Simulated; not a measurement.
# HGeSrGa, a composed functional: a self-consistent calculation at fixed positions

Program: an electronic-structure code (development build), plane waves with its own PAW datasets. The cell matches entry 4124021 of the Crystallography Open Database, at 1.032 times its volume per atom.

## Input

Lengths are in Å, energies in eV and positions fractional. Keys for the starting density, mixing and convergence are left out.

```yaml
crystal:
  lattice:
    - [2.147526, 3.719622, 0.0]
    - [-2.147526, 3.719622, 0.0]
    - [0.0, 0.0, 5.073682]
  atoms:
    - { symbol: H, position: [0.6667, 0.6666, 0.9067] }
    - { symbol: Ge, position: [0.3333, 0.3334, 0.4352] }
    - { symbol: Sr, position: [0.0, 0.0, 0.0] }
    - { symbol: Ga, position: [0.6667, 0.6666, 0.5567] }
kpoints:
  mp_grid: { grid: [3, 3, 3], shift: [0, 0, 0] }
magnetization:
  spin_polarized: false
scf:
  occupations: { method: cold, width: 0.0501 }
hamiltonian:
  pseudopotentials: { kind: paw }
  xc:
    exchange: pbe
    correlation: pbe
    exx: { coeff: 0.44, omega: 0.271 }
basis:
  ecutwfc: 420
```

## Result

The hybrid ran on the mesh above. Its free energy and density were then corrected to a 5×5×4 mesh, by adding the change that a PBE run showed between the two meshes.

- Free energy: -11647.2218 eV per cell, -2911.8055 eV per atom (its zero depends on the PAW datasets)
- Valence electrons: 38
- k-points at the start of the run: 10
- Spin: not polarised

Electrons near each atom are the smooth valence density's integral over a sphere (radii in Å: H 0.66, Ge 1.40, Sr 1.40, Ga 1.40). The spheres may overlap, only waves up to 11 Å⁻¹ are summed, and the values aren't ionic charges.

| Atom | Electrons |
|---|---|
| H 1 | 0.68 |
| Ge 2 | 13.04 |
| Sr 3 | 8.01 |
| Ga 4 | 12.14 |

Long-wave Fourier components of the smooth valence density, as its integral over the cell times exp(-iG·r), in electrons:

| h k l | d, Å | Re | Im |
|---|---|---|---|
| 0 0 1 | 5.074 | -13.7 | -0.41 |
| 0 1 0 | 3.720 | -5.22 | -0.02 |
| 1 1 0 | 3.720 | -5.21 | 0.02 |
| 1 0 0 | 3.720 | -5.21 | -0.02 |
| 0 1 1 | 3.000 | 6.54 | 1.01 |
| 0 1 -1 | 3.000 | 19.4 | 0.71 |
| 1 1 1 | 3.000 | 19.4 | -0.71 |
| 1 1 -1 | 3.000 | 6.52 | -1.01 |
| 1 0 1 | 3.000 | 6.52 | 1.01 |
| 1 0 -1 | 3.000 | 19.4 | 0.71 |
| 0 0 2 | 2.537 | 16.1 | 1.48 |
| 1 2 0 | 2.147 | 18.2 | 0.00 |
| 1 -1 0 | 2.147 | 18.2 | 0.00 |
| 2 1 0 | 2.147 | 18.2 | 0.00 |

This state isn't known to be the ground state.
